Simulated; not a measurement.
# Cu2Ge2Ce2, PBEsol: a self-consistent calculation at fixed positions

Program: an electronic-structure code (development build), plane waves with its own PAW datasets. The cell matches entry 1528231 of the Crystallography Open Database, at 0.999 times its volume per atom.

## Input

Lengths are in Å, energies in eV and positions fractional. Keys for the starting density, mixing and convergence are left out.

```yaml
crystal:
  lattice:
    - [4.309762, 0.0, 0.0]
    - [-2.154881, 3.732368, 0.0]
    - [0.0, 0.0, 7.930721]
  atoms:
    - { symbol: Cu, position: [0.3333, 0.6667, 0.25] }
    - { symbol: Cu, position: [0.6666, 0.3333, 0.75] }
    - { symbol: Ge, position: [0.3333, 0.6667, 0.75] }
    - { symbol: Ge, position: [0.6666, 0.3333, 0.25] }
    - { symbol: Ce, position: [0.0, 0.0, 0.0] }
    - { symbol: Ce, position: [0.0, 0.0, 0.5] }
kpoints:
  mp_grid: { grid: [5, 5, 3], shift: [0.0, 0.0, 0.5] }
magnetization:
  spin_polarized: false
scf:
  occupations: { method: methfessel_paxton, width: 0.0124 }
  lower_state_search: "off"
hamiltonian:
  pseudopotentials: { kind: paw }
  xc: pbesol
basis:
  ecutwfc: 420
```

## Result

- Free energy: -34657.2326 eV per cell, -5776.2054 eV per atom (its zero depends on the PAW datasets)
- Energy extrapolated to zero smearing: -34657.2324 eV per cell
- Valence electrons: 90
- k-points at the start of the run: 18
- Spin: not polarised

Electrons near each atom are the smooth valence density's integral over a sphere (radii in Å: Cu 1.40, Ge 1.40, Ce 1.40). The spheres may overlap, only waves up to 11 Å⁻¹ are summed, and the values aren't ionic charges.

| Atom | Electrons |
|---|---|
| Cu 1 | 18.63 |
| Cu 2 | 18.63 |
| Ge 3 | 13.09 |
| Ge 4 | 13.09 |
| Ce 5 | 9.37 |
| Ce 6 | 9.37 |

Long-wave Fourier components of the smooth valence density, as its integral over the cell times exp(-iG·r), in electrons:

| h k l | d, Å | Re | Im |
|---|---|---|---|
| 0 0 2 | 3.965 | -41.2 | 0.00 |
| 0 1 0 | 3.732 | -14.3 | 0.00 |
| 1 0 0 | 3.732 | -14.4 | -0.01 |
| 1 -1 0 | 3.732 | -14.4 | -0.01 |
| 0 1 1 | 3.377 | 8.55 | 0.00 |
| 0 1 -1 | 3.377 | -8.55 | 0.00 |
| 1 0 1 | 3.377 | -8.55 | 0.00 |
| 1 0 -1 | 3.377 | 8.55 | 0.00 |
| 1 -1 1 | 3.377 | 8.55 | 0.00 |
| 1 -1 -1 | 3.377 | -8.55 | 0.00 |
| 0 1 2 | 2.718 | 30.4 | 0.00 |
| 0 1 -2 | 2.718 | 30.4 | 0.00 |
| 1 0 2 | 2.718 | 30.4 | 0.01 |
| 1 0 -2 | 2.718 | 30.4 | 0.01 |

This state isn't known to be the ground state.
